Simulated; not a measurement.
# LuGe2Ru2, a composed functional: a self-consistent calculation at fixed positions

Program: an electronic-structure code (development build), plane waves with its own PAW datasets. The cell is a known structure type with other elements put in, then strained and with its atoms displaced. It was generated, and needn't be a real material.

## Input

Lengths are in Å, energies in eV and positions fractional. Keys for the starting density, mixing and convergence are left out.

```yaml
crystal:
  lattice:
    - [0.11798, 4.219836, 0.018428]
    - [4.290112, 0.11798, 0.062495]
    - [2.132896, 2.147928, -4.817324]
  atoms:
    - { symbol: Lu, position: [0.989001, 0.994279, 0.998661] }
    - { symbol: Ge, position: [0.396171, 0.361939, 0.240054] }
    - { symbol: Ge, position: [0.637773, 0.61115, 0.768424] }
    - { symbol: Ru, position: [0.742579, 0.250055, 0.485393] }
    - { symbol: Ru, position: [0.265636, 0.778599, 0.502724] }
kpoints:
  mp_grid: { grid: [5, 5, 4], shift: [0.0, 0.0, 0.0] }
magnetization:
  spin_polarized: false
scf:
  occupations: { method: fermi_dirac }
  lower_state_search: "off"
hamiltonian:
  pseudopotentials: { kind: paw }
  xc: { exchange: { slater: 0.85, b88: 0.15 }, correlation: lda }
basis:
  ecutwfc: 420
```

## Result

- Free energy: -34589.9368 eV per cell, -6917.9874 eV per atom (its zero depends on the PAW datasets)
- Energy extrapolated to zero smearing: -34589.8878 eV per cell
- Valence electrons: 85
- k-points at the start of the run: 51
- Spin: not polarised

Electrons near each atom are the smooth valence density's integral over a sphere (radii in Å: Lu 1.40, Ge 1.40, Ru 1.40). The spheres may overlap, only waves up to 11 Å⁻¹ are summed, and the values aren't ionic charges.

| Atom | Electrons |
|---|---|
| Lu 1 | 22.81 |
| Ge 2 | 13.64 |
| Ge 3 | 13.46 |
| Ru 4 | 15.33 |
| Ru 5 | 15.32 |

Long-wave Fourier components of the smooth valence density, as its integral over the cell times exp(-iG·r), in electrons:

| h k l | d, Å | Re | Im |
|---|---|---|---|
| 0 0 1 | 4.856 | -2.95 | -0.86 |
| 0 1 0 | 3.962 | 6.10 | -0.81 |
| 0 1 1 | 3.878 | -0.75 | 0.08 |
| 1 0 0 | 3.877 | 1.87 | 3.10 |
| 1 0 1 | 3.856 | 6.06 | 3.73 |
| 1 1 1 | 3.091 | 17.6 | 2.57 |
| 1 -1 0 | 2.925 | 16.8 | -4.32 |
| 1 1 0 | 2.639 | 32.9 | -0.29 |
| 0 1 -1 | 2.619 | 26.5 | 1.77 |
| 1 1 2 | 2.577 | 33.9 | 1.05 |
| 1 0 -1 | 2.577 | 26.7 | 0.05 |
| 1 0 2 | 2.558 | 22.7 | -0.48 |
| 0 1 2 | 2.548 | 28.6 | 1.07 |
| 1 -1 1 | 2.522 | 32.3 | 2.05 |

This state isn't known to be the ground state.
